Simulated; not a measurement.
# Re, a composed functional: a self-consistent calculation at fixed positions

Program: an electronic-structure code (development build), plane waves with its own PAW datasets. The cell is a known structure type with other elements put in, at an estimated volume. It was generated, and needn't be a real material.

## Input

Lengths are in Å, energies in eV and positions fractional. Keys for the starting density, mixing and convergence are left out.

```yaml
crystal:
  lattice:
    - [-1.529835, 1.529835, 1.529835]
    - [1.529835, -1.529835, 1.529835]
    - [1.529835, 1.529835, -1.529835]
  atoms:
    - { symbol: Re, position: [0.0, 0.0, 0.0] }
kpoints:
  mp_grid: { grid: [5, 5, 5], shift: [0, 0, 0] }
magnetization:
  spin_polarized: false
scf:
  occupations: { method: fermi_dirac }
hamiltonian:
  pseudopotentials: { kind: paw }
  xc: { preset: r2scan0, exx: 0.093 }
basis:
  ecutwfc: 500
```

## Result

The hybrid ran on the mesh above. Its free energy and density were then corrected to a 8×8×8 mesh, by adding the change that an r2SCAN run showed between the two meshes.

- Free energy: -10878.9989 eV per cell, -10878.9989 eV per atom (its zero depends on the PAW datasets)
- Valence electrons: 15
- k-points at the start of the run: 10
- Spin: not polarised

Electrons near each atom are the smooth valence density's integral over a sphere (radii in Å: Re 1.40). The spheres may overlap, only waves up to 11 Å⁻¹ are summed, and the values aren't ionic charges.

| Atom | Electrons |
|---|---|
| Re 1 | 14.07 |

Long-wave Fourier components of the smooth valence density, as its integral over the cell times exp(-iG·r), in electrons:

| h k l | d, Å | Re | Im |
|---|---|---|---|
| 1 0 -1 | 2.163 | 5.20 | 0.00 |
| 1 -1 0 | 2.163 | 5.20 | 0.00 |
| 0 0 1 | 2.163 | 5.20 | 0.00 |
| 0 1 0 | 2.163 | 5.20 | 0.00 |
| 0 1 -1 | 2.163 | 5.20 | 0.00 |
| 1 0 0 | 2.163 | 5.20 | 0.00 |
| 1 1 -1 | 1.530 | 2.34 | 0.00 |
| 1 -1 1 | 1.530 | 2.34 | 0.00 |
| 1 -1 -1 | 1.530 | 2.34 | 0.00 |
| 2 -1 -1 | 1.249 | 1.20 | 0.00 |
| 0 1 1 | 1.249 | 1.20 | 0.00 |
| 0 1 -2 | 1.249 | 1.20 | 0.00 |
| 0 2 -1 | 1.249 | 1.20 | 0.00 |
| 1 0 1 | 1.249 | 1.20 | 0.00 |

This state isn't known to be the ground state.
